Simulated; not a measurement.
# Li2FeF8Hf, r2SCAN with spin-orbit coupling: a self-consistent calculation at fixed positions

Program: an electronic-structure code (development build), plane waves with its own PAW datasets. The cell is a known structure type with other elements put in, at an estimated volume. It was generated, and needn't be a real material.

## Input

Lengths are in Å, energies in eV and positions fractional. Keys for the starting density, mixing and convergence are left out.

```yaml
crystal:
  lattice:
    - [0.0, 4.948448, 0.0]
    - [4.948448, 0.0, 0.0]
    - [2.474224, 2.474224, -5.099723]
  atoms:
    - { symbol: Li, position: [0.5, 0.5, 0.0] }
    - { symbol: Fe, position: [0.0, 0.0, 0.0] }
    - { symbol: F, position: [0.557, 0.6979, 0.1796] }
    - { symbol: F, position: [0.3021, 0.7366, 0.8204] }
    - { symbol: F, position: [0.2634, 0.1225, 0.1796] }
    - { symbol: F, position: [0.8775, 0.443, 0.8204] }
    - { symbol: F, position: [0.0072, 0.609, 0.3592] }
    - { symbol: F, position: [0.391, 0.3664, 0.6408] }
    - { symbol: F, position: [0.6336, 0.0318, 0.3592] }
    - { symbol: F, position: [0.9682, 0.9928, 0.6408] }
    - { symbol: Hf, position: [0.25, 0.75, 0.5] }
    - { symbol: Li, position: [0.75, 0.25, 0.5] }
kpoints:
  mp_grid: { grid: [4, 4, 4], shift: [0.0, 0.0, 0.5] }
magnetization:
  noncollinear: true
  spin_orbit: true
scf:
  occupations: { method: fermi_dirac }
hamiltonian:
  pseudopotentials: { kind: paw_fr }
  xc: r2scan
basis:
  ecutwfc: 500
```

## Result

- Free energy: -27092.6497 eV per cell, -2257.7208 eV per atom (its zero depends on the PAW datasets)
- Energy extrapolated to zero smearing: -27092.4647 eV per cell
- Valence electrons: 104
- k-points at the start of the run: 64 (the crystal's symmetry wasn't imposed)
- Spin: spinor wavefunctions, with every site's spin moment under 0.01 μB

Electrons near each atom are the smooth valence density's integral over a sphere (radii in Å: Li 1.40, Fe 1.40, F 0.96, Hf 1.40). The spheres may overlap, only waves up to 11 Å⁻¹ are summed, and the values aren't ionic charges.

| Atom | Electrons |
|---|---|
| Li 1 | 4.22 |
| Fe 2 | 14.87 |
| F 3 | 6.79 |
| F 4 | 6.79 |
| F 5 | 6.79 |
| F 6 | 6.79 |
| F 7 | 6.81 |
| F 8 | 6.81 |
| F 9 | 6.81 |
| F 10 | 6.81 |
| Hf 11 | 24.65 |
| Li 12 | 4.18 |

Long-wave Fourier components of the smooth valence density, as its integral over the cell times exp(-iG·r), in electrons:

| h k l | d, Å | Re | Im |
|---|---|---|---|
| 0 0 1 | 5.100 | -13.4 | 0.00 |
| 0 1 0 | 4.452 | 10.4 | 22.7 |
| 0 1 1 | 4.452 | 10.4 | -22.7 |
| 1 0 0 | 4.452 | 10.4 | -22.7 |
| 1 0 1 | 4.452 | 10.4 | 22.7 |
| 1 1 1 | 3.499 | -7.87 | 0.00 |
| 1 -1 0 | 3.499 | -7.87 | 0.00 |
| 1 1 0 | 2.885 | 29.0 | -0.18 |
| 1 1 2 | 2.885 | 29.0 | 0.18 |
| 1 -1 1 | 2.885 | 29.0 | -0.18 |
| 1 -1 -1 | 2.885 | 29.0 | 0.18 |
| 0 1 2 | 2.802 | 3.08 | 5.48 |
| 0 1 -1 | 2.802 | 3.08 | -5.48 |
| 1 0 2 | 2.802 | 3.08 | -5.48 |

A later search on this cell and these settings reached a state 344 meV per atom lower, so the state above isn't the ground state.
